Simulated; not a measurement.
# Si4Dy2Ir4, PBE: a self-consistent calculation at fixed positions

Program: an electronic-structure code (development build), plane waves with its own PAW datasets. The cell matches entry 1541047 of the Crystallography Open Database, at 1.044 times its volume per atom.

## Input

Lengths are in Å, energies in eV and positions fractional. Keys for the starting density, mixing and convergence are left out.

```yaml
crystal:
  lattice:
    - [0.0, 4.10307174, 0.0]
    - [2.05153587, -2.05153587, 5.02461456]
    - [-4.10307174, 0.0, 10.04922912]
  atoms:
    - { symbol: Si, position: [0.1875, 0.375, 0.1875] }
    - { symbol: Si, position: [0.6875, 0.375, 0.6875] }
    - { symbol: Si, position: [0.3125, 0.625, 0.3125] }
    - { symbol: Si, position: [0.8125, 0.625, 0.8125] }
    - { symbol: Dy, position: [0.0, 0.0, 0.0], spin: 5.0 }
    - { symbol: Dy, position: [0.5, 0.0, 0.5], spin: 5.0 }
    - { symbol: Ir, position: [0.125, 0.25, 0.625], spin: 1.0 }
    - { symbol: Ir, position: [0.625, 0.25, 0.125], spin: 1.0 }
    - { symbol: Ir, position: [0.375, 0.75, 0.875], spin: 1.0 }
    - { symbol: Ir, position: [0.875, 0.75, 0.375], spin: 1.0 }
kpoints:
  mp_grid: { grid: [5, 5, 3], shift: [0.0, 0.0, 0.0] }
magnetization:
  spin_polarized: true
scf:
  occupations: { method: fermi_dirac }
hamiltonian:
  pseudopotentials: { kind: paw }
  xc: pbe
basis:
  ecutwfc: 420
```

## Result

- Free energy: -71505.8744 eV per cell, -7150.5874 eV per atom (its zero depends on the PAW datasets)
- Energy extrapolated to zero smearing: -71505.7144 eV per cell
- Valence electrons: 124
- k-points at the start of the run: 24
- Spin: collinear
- Total spin moment of the cell: about 9.5 μB

Electrons near each atom are the smooth valence density's integral over a sphere (radii in Å: Si 1.40, Dy 1.40, Ir 1.40). The spheres may overlap, only waves up to 11 Å⁻¹ are summed, and the values aren't ionic charges. The spin moments are the program's own, from other spheres that don't overlap.

| Atom | Electrons | Spin moment, μB |
|---|---|---|
| Si 1 | 3.99 | 0.00 |
| Si 2 | 3.99 | 0.00 |
| Si 3 | 3.99 | 0.00 |
| Si 4 | 3.99 | 0.00 |
| Dy 5 | 17.78 | 4.68 |
| Dy 6 | 17.78 | 4.68 |
| Ir 7 | 16.25 | 0.01 |
| Ir 8 | 16.25 | 0.01 |
| Ir 9 | 16.25 | 0.01 |
| Ir 10 | 16.25 | 0.01 |

Long-wave Fourier components of the smooth valence density, as its integral over the cell times exp(-iG·r), in electrons:

| h k l | d, Å | Re | Im |
|---|---|---|---|
| 0 1 2 | 5.025 | -22.7 | 0.00 |
| 0 1 0 | 3.799 | 24.0 | 0.00 |
| 0 0 2 | 3.799 | 24.0 | 0.00 |
| 1 0 1 | 3.799 | 24.0 | 0.00 |
| 1 -1 -1 | 3.799 | 24.0 | 0.00 |
| 1 0 -1 | 2.901 | -10.2 | 0.00 |
| 1 -1 1 | 2.901 | -10.2 | 0.00 |
| 0 2 2 | 2.595 | 24.3 | 0.00 |
| 1 1 3 | 2.595 | 24.3 | 0.00 |
| 1 -2 -3 | 2.595 | 24.3 | 0.00 |
| 0 1 4 | 2.595 | 24.3 | 0.00 |
| 1 0 3 | 2.513 | 54.2 | 0.00 |
| 1 1 1 | 2.513 | 54.2 | 0.00 |
| 1 -2 -1 | 2.513 | 54.2 | 0.00 |

This state isn't known to be the ground state. An open f shell has many self-consistent states, and a run often ends in a higher one.
